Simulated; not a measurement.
# Hg3Ca3As3, r2SCAN with spin-orbit coupling: a self-consistent calculation at fixed positions

Program: an electronic-structure code (development build), plane waves with its own PAW datasets. The cell is a known structure type with other elements put in, at an estimated volume. It was generated, and needn't be a real material.

## Input

Lengths are in Å, energies in eV and positions fractional. Keys for the starting density, mixing and convergence are left out.

```yaml
crystal:
  lattice:
    - [7.527253, 0.0, 0.0]
    - [-3.763626, 6.518795, 0.0]
    - [0.0, 0.0, 4.4616]
  atoms:
    - { symbol: Hg, position: [0.2492, 0.0, 0.0] }
    - { symbol: Hg, position: [0.7508, 0.7508, 0.0] }
    - { symbol: Hg, position: [0.0, 0.2492, 0.0] }
    - { symbol: Ca, position: [0.5854, 0.0, 0.5] }
    - { symbol: Ca, position: [0.4146, 0.4146, 0.5] }
    - { symbol: Ca, position: [0.0, 0.5854, 0.5] }
    - { symbol: As, position: [0.3333, 0.6667, 0.0] }
    - { symbol: As, position: [0.6667, 0.3333, 0.0] }
    - { symbol: As, position: [0.0, 0.0, 0.5] }
kpoints:
  mp_grid: { grid: [3, 3, 4], shift: [0.0, 0.0, 0.0] }
magnetization:
  noncollinear: true
  spin_orbit: true
scf:
  occupations: { method: fermi_dirac }
hamiltonian:
  pseudopotentials: { kind: paw_fr }
  xc: r2scan
basis:
  ecutwfc: 500
```

## Result

- Free energy: -61463.1697 eV per cell, -6829.2411 eV per atom (its zero depends on the PAW datasets)
- Energy extrapolated to zero smearing: -61463.1022 eV per cell
- Valence electrons: 135
- k-points at the start of the run: 12
- Spin: spinor wavefunctions, with every site's spin moment under 0.01 μB

Electrons near each atom are the smooth valence density's integral over a sphere (radii in Å: Hg 1.40, Ca 1.40, As 1.40). The spheres may overlap, only waves up to 11 Å⁻¹ are summed, and the values aren't ionic charges.

| Atom | Electrons |
|---|---|
| Hg 1 | 18.64 |
| Hg 2 | 18.64 |
| Hg 3 | 18.64 |
| Ca 4 | 8.36 |
| Ca 5 | 8.36 |
| Ca 6 | 8.36 |
| As 7 | 14.05 |
| As 8 | 14.05 |
| As 9 | 14.01 |

Long-wave Fourier components of the smooth valence density, as its integral over the cell times exp(-iG·r), in electrons:

| h k l | d, Å | Re | Im |
|---|---|---|---|
| 0 1 0 | 6.519 | 12.0 | 0.00 |
| 1 0 0 | 6.519 | 12.0 | 0.00 |
| 1 -1 0 | 6.519 | 12.0 | 0.00 |
| 0 0 1 | 4.462 | 38.7 | 0.00 |
| 1 1 0 | 3.764 | 11.9 | -16.7 |
| 2 -1 0 | 3.764 | 11.9 | 16.7 |
| 1 -2 0 | 3.764 | 11.9 | -16.7 |
| 0 1 1 | 3.682 | -3.52 | 0.00 |
| 0 1 -1 | 3.682 | -3.52 | 0.00 |
| 1 0 1 | 3.682 | -3.52 | 0.00 |
| 1 0 -1 | 3.682 | -3.52 | 0.00 |
| 1 -1 1 | 3.682 | -3.53 | 0.00 |
| 1 -1 -1 | 3.682 | -3.53 | 0.00 |
| 0 2 0 | 3.259 | -1.86 | 0.00 |

This state isn't known to be the ground state.
